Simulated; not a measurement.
# Cu4I2Cl2, a composed functional: a self-consistent calculation at fixed positions

Program: an electronic-structure code (development build), plane waves with its own PAW datasets. The cell is a known structure type with other elements put in, at an estimated volume. It was generated, and needn't be a real material.

## Input

Lengths are in Å, energies in eV and positions fractional. Keys for the starting density, mixing and convergence are left out.

```yaml
crystal:
  lattice:
    - [6.754951, 0.0, 0.0]
    - [0.0, 4.142575, 0.0]
    - [3.7e-05, 0.0, 6.984433]
  atoms:
    - { symbol: Cu, position: [0.53302, 0.0, 0.74363] }
    - { symbol: Cu, position: [0.99824, 0.5, 0.75634] }
    - { symbol: Cu, position: [0.53302, 0.0, 0.25638] }
    - { symbol: Cu, position: [0.99824, 0.5, 0.24366] }
    - { symbol: I, position: [0.17386, 0.0, 0.5] }
    - { symbol: I, position: [0.357, 0.5, 0.0] }
    - { symbol: Cl, position: [0.68091, 0.5, 0.5] }
    - { symbol: Cl, position: [0.85072, 0.0, 0.0] }
kpoints:
  mp_grid: { grid: [2, 3, 2], shift: [0, 0, 0] }
magnetization:
  spin_polarized: false
scf:
  occupations: { method: fermi_dirac }
hamiltonian:
  pseudopotentials: { kind: paw }
  xc:
    exchange: pbe
    correlation: pbe
    exx: { coeff: 0.395, omega: 0.16 }
basis:
  ecutwfc: 420
```

## Result

The hybrid ran on the mesh above. Its free energy and density were then corrected to a 3×4×3 mesh, by adding the change that a PBE run showed between the two meshes.

- Free energy: -43699.2222 eV per cell, -5462.4028 eV per atom (its zero depends on the PAW datasets)
- Valence electrons: 124
- k-points at the start of the run: 8
- Spin: not polarised

Electrons near each atom are the smooth valence density's integral over a sphere (radii in Å: Cu 1.40, I 1.40, Cl 1.28). The spheres may overlap, only waves up to 11 Å⁻¹ are summed, and the values aren't ionic charges.

| Atom | Electrons |
|---|---|
| Cu 1 | 17.99 |
| Cu 2 | 18.00 |
| Cu 3 | 17.99 |
| Cu 4 | 18.00 |
| I 5 | 15.07 |
| I 6 | 15.07 |
| Cl 7 | 6.18 |
| Cl 8 | 6.18 |

Long-wave Fourier components of the smooth valence density, as its integral over the cell times exp(-iG·r), in electrons:

| h k l | d, Å | Re | Im |
|---|---|---|---|
| 1 0 0 | 6.755 | -0.65 | -7.03 |
| 1 0 1 | 4.856 | -6.63 | 0.63 |
| 1 0 -1 | 4.856 | -6.63 | 0.63 |
| 0 1 1 | 3.563 | -16.8 | 0.00 |
| 0 1 -1 | 3.563 | -16.8 | 0.00 |
| 1 1 0 | 3.531 | -44.9 | 4.43 |
| 1 -1 0 | 3.531 | -44.9 | 4.43 |
| 0 0 2 | 3.492 | -30.5 | 0.00 |
| 2 0 0 | 3.377 | 46.1 | -9.18 |
| 1 1 1 | 3.151 | 2.33 | 23.8 |
| 1 -1 1 | 3.151 | 2.33 | 23.8 |
| 1 1 -1 | 3.151 | 2.33 | 23.8 |
| 1 -1 -1 | 3.151 | 2.33 | 23.8 |
| 1 0 2 | 3.102 | -1.69 | -17.4 |

This state isn't known to be the ground state.
